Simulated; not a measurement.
# BrY2Si4Al5Ga, PBE: a self-consistent calculation at fixed positions

Program: an electronic-structure code (development build), plane waves with its own PAW datasets. The cell is a crystal's, with a point defect. It was generated, and needn't be a real material.

## Input

Lengths are in Å, energies in eV and positions fractional. Keys for the starting density, mixing and convergence are left out.

```yaml
crystal:
  lattice:
    - [4.259651, -0.119491, 0.049366]
    - [-2.233308, 3.490518, -0.138223]
    - [-1.96491, 0.673743, 17.444817]
  atoms:
    - { symbol: Br, position: [0.043941, 0.013626, 0.003926] }
    - { symbol: "Y", position: [0.429402, 0.526867, 0.302682] }
    - { symbol: "Y", position: [0.558225, 0.423857, 0.695775] }
    - { symbol: Si, position: [0.088591, 0.825315, 0.404879] }
    - { symbol: Si, position: [0.820548, 0.155318, 0.592641] }
    - { symbol: Si, position: [0.718359, 0.254755, 0.199841] }
    - { symbol: Si, position: [0.246947, 0.765492, 0.803719] }
    - { symbol: Al, position: [0.796745, 0.179033, 0.447578] }
    - { symbol: Al, position: [0.170866, 0.850942, 0.552634] }
    - { symbol: Al, position: [0.653699, 0.301852, 0.037098] }
    - { symbol: Al, position: [0.356551, 0.723598, 0.941769] }
    - { symbol: Al, position: [0.009169, 0.959656, 0.150576] }
    - { symbol: Ga, position: [0.95902, 0.052271, 0.852523] }
kpoints:
  mp_grid: { grid: [5, 5, 1], shift: [0.5, 0.5, 0.0] }
magnetization:
  spin_polarized: false
scf:
  occupations: { method: fermi_dirac }
  lower_state_search: "off"
hamiltonian:
  pseudopotentials: { kind: paw }
  xc: pbe
total_charge: -2
basis:
  ecutwfc: 420
```

## Result

- Free energy: -19474.0604 eV per cell, -1498.0046 eV per atom (its zero depends on the PAW datasets)
- Energy extrapolated to zero smearing: -19473.9480 eV per cell
- Valence electrons: 75
- k-points at the start of the run: 13
- Spin: not polarised

Electrons near each atom are the smooth valence density's integral over a sphere (radii in Å: Br 1.40, Y 1.40, Si 1.40, Al 1.40, Ga 1.40). The spheres may overlap, only waves up to 11 Å⁻¹ are summed, and the values aren't ionic charges.

| Atom | Electrons |
|---|---|
| Br 1 | 6.66 |
| Y 2 | 9.00 |
| Y 3 | 9.00 |
| Si 4 | 3.63 |
| Si 5 | 3.65 |
| Si 6 | 3.48 |
| Si 7 | 3.54 |
| Al 8 | 2.32 |
| Al 9 | 2.34 |
| Al 10 | 2.57 |
| Al 11 | 2.41 |
| Al 12 | 2.23 |
| Ga 13 | 12.26 |

Long-wave Fourier components of the smooth valence density, as its integral over the cell times exp(-iG·r), in electrons:

| h k l | d, Å | Re | Im |
|---|---|---|---|
| 0 0 1 | 17.477 | 5.22 | 8.02 |
| 0 0 2 | 8.739 | -8.30 | 9.74 |
| 0 0 3 | 5.826 | 4.03 | 4.06 |
| 0 0 4 | 4.369 | -2.73 | -5.13 |
| 1 -1 0 | 3.699 | 15.5 | 2.18 |
| 1 -1 -1 | 3.686 | 4.30 | -1.40 |
| 1 -1 1 | 3.554 | 6.95 | 7.40 |
| 1 -1 -2 | 3.522 | 3.64 | -8.88 |
| 1 0 0 | 3.512 | 3.69 | 1.84 |
| 1 0 -1 | 3.499 | 13.8 | -6.46 |
| 0 0 5 | 3.495 | -2.81 | -9.64 |
| 0 1 0 | 3.428 | 4.21 | -5.00 |
| 1 0 1 | 3.390 | 5.64 | 6.67 |
| 0 1 1 | 3.366 | 14.5 | 6.06 |

This state isn't known to be the ground state.
